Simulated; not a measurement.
# Fe2Zr4, PBE: a self-consistent calculation at fixed positions

Program: an electronic-structure code (development build), plane waves with its own PAW datasets. The cell is strained, with displaced atoms. It was generated, and needn't be a real material.

## Input

Lengths are in Å, energies in eV and positions fractional. Keys for the starting density, mixing and convergence are left out.

```yaml
crystal:
  lattice:
    - [-3.146138, 3.133369, 2.742139]
    - [3.139061, -3.150511, 2.753623]
    - [3.150059, 3.154432, -2.761698]
  atoms:
    - { symbol: Fe, position: [0.215694, 0.252981, 0.986654] }
    - { symbol: Fe, position: [0.704773, 0.729317, 0.98764] }
    - { symbol: Zr, position: [0.70504, 0.164844, 0.863979] }
    - { symbol: Zr, position: [0.193612, 0.328001, 0.500787] }
    - { symbol: Zr, position: [0.313301, 0.818343, 0.189302] }
    - { symbol: Zr, position: [0.797729, 0.700233, 0.542754] }
kpoints:
  mp_grid: { grid: [4, 4, 4], shift: [0.0, 0.5, 0.5] }
magnetization:
  spin_polarized: false
scf:
  occupations: { method: fermi_dirac, width: 0.0269 }
  lower_state_search: "off"
hamiltonian:
  pseudopotentials: { kind: paw }
  xc: pbe
basis:
  ecutwfc: 420
```

## Result

- Free energy: -25696.0958 eV per cell, -4282.6826 eV per atom (its zero depends on the PAW datasets)
- Energy extrapolated to zero smearing: -25696.0890 eV per cell
- Valence electrons: 80
- k-points at the start of the run: 32
- Spin: not polarised

Electrons near each atom are the smooth valence density's integral over a sphere (radii in Å: Fe 1.40, Zr 1.40). The spheres may overlap, only waves up to 11 Å⁻¹ are summed, and the values aren't ionic charges.

| Atom | Electrons |
|---|---|
| Fe 1 | 16.21 |
| Fe 2 | 16.14 |
| Zr 3 | 10.35 |
| Zr 4 | 10.27 |
| Zr 5 | 10.17 |
| Zr 6 | 10.32 |

Long-wave Fourier components of the smooth valence density, as its integral over the cell times exp(-iG·r), in electrons:

| h k l | d, Å | Re | Im |
|---|---|---|---|
| 0 0 1 | 4.449 | 19.3 | 3.08 |
| 1 -1 0 | 4.444 | 22.7 | 8.67 |
| 0 1 -1 | 4.151 | -1.96 | -1.39 |
| 1 0 -1 | 4.144 | 6.13 | 0.43 |
| 0 1 0 | 4.133 | -0.77 | 0.85 |
| 1 0 0 | 4.125 | -1.07 | 0.26 |
| 1 -1 -1 | 3.145 | 8.45 | -0.18 |
| 1 -1 1 | 3.144 | 6.83 | 8.83 |
| 1 1 -1 | 2.748 | -0.49 | -2.38 |
| 0 1 -2 | 2.511 | -16.0 | -4.39 |
| 1 0 -2 | 2.510 | 8.75 | 2.67 |
| 1 -2 1 | 2.507 | 9.96 | -1.14 |
| 1 -2 0 | 2.503 | -16.0 | -1.12 |
| 2 -1 -1 | 2.502 | -13.8 | -2.00 |

This state isn't known to be the ground state.
